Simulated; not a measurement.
# Te3, r2SCAN: a self-consistent calculation at fixed positions

Program: an electronic-structure code (development build), plane waves with its own PAW datasets. The cell is strained, with displaced atoms. It was generated, and needn't be a real material.

## Input

Lengths are in Å, energies in eV and positions fractional. Keys for the starting density, mixing and convergence are left out.

```yaml
crystal:
  lattice:
    - [0.052057, 4.563965, -0.017972]
    - [3.991643, -2.235505, -0.00051]
    - [-0.114906, 0.013565, -3.848928]
  atoms:
    - { symbol: Te, position: [0.3325, 0.663877, 0.325058] }
    - { symbol: Te, position: [0.685474, 0.359776, 0.679974] }
    - { symbol: Te, position: [0.992063, 0.012667, 0.986644] }
kpoints:
  mp_grid: { grid: [5, 5, 5], shift: [0.5, 0.0, 0.0] }
magnetization:
  spin_polarized: false
scf:
  occupations: { method: cold, width: 0.0201 }
  lower_state_search: "off"
hamiltonian:
  pseudopotentials: { kind: paw }
  xc: r2scan
basis:
  ecutwfc: 500
```

## Result

- Free energy: -20982.7064 eV per cell, -6994.2355 eV per atom (its zero depends on the PAW datasets)
- Energy extrapolated to zero smearing: -20982.7065 eV per cell
- Valence electrons: 48
- k-points at the start of the run: 63
- Spin: not polarised

Electrons near each atom are the smooth valence density's integral over a sphere (radii in Å: Te 1.40). The spheres may overlap, only waves up to 11 Å⁻¹ are summed, and the values aren't ionic charges.

| Atom | Electrons |
|---|---|
| Te 1 | 14.18 |
| Te 2 | 14.20 |
| Te 3 | 14.21 |

Long-wave Fourier components of the smooth valence density, as its integral over the cell times exp(-iG·r), in electrons:

| h k l | d, Å | Re | Im |
|---|---|---|---|
| 0 1 0 | 4.015 | -1.77 | 0.07 |
| 1 0 0 | 4.007 | 1.24 | 1.14 |
| 1 -1 0 | 3.928 | 0.50 | 1.27 |
| 0 0 1 | 3.849 | 1.29 | 1.09 |
| 0 1 -1 | 2.818 | 0.26 | -0.94 |
| 1 0 -1 | 2.786 | 26.2 | -1.01 |
| 1 -1 1 | 2.777 | 26.0 | 1.88 |
| 1 0 1 | 2.766 | -1.91 | 1.91 |
| 0 1 1 | 2.741 | 25.6 | -1.49 |
| 1 -1 -1 | 2.722 | -1.41 | 0.05 |
| 1 1 0 | 2.333 | 21.5 | -2.09 |
| 1 -2 0 | 2.286 | 21.0 | 2.77 |
| 2 -1 0 | 2.281 | 21.1 | 0.72 |
| 1 1 -1 | 2.013 | -0.89 | 0.11 |

This state isn't known to be the ground state.
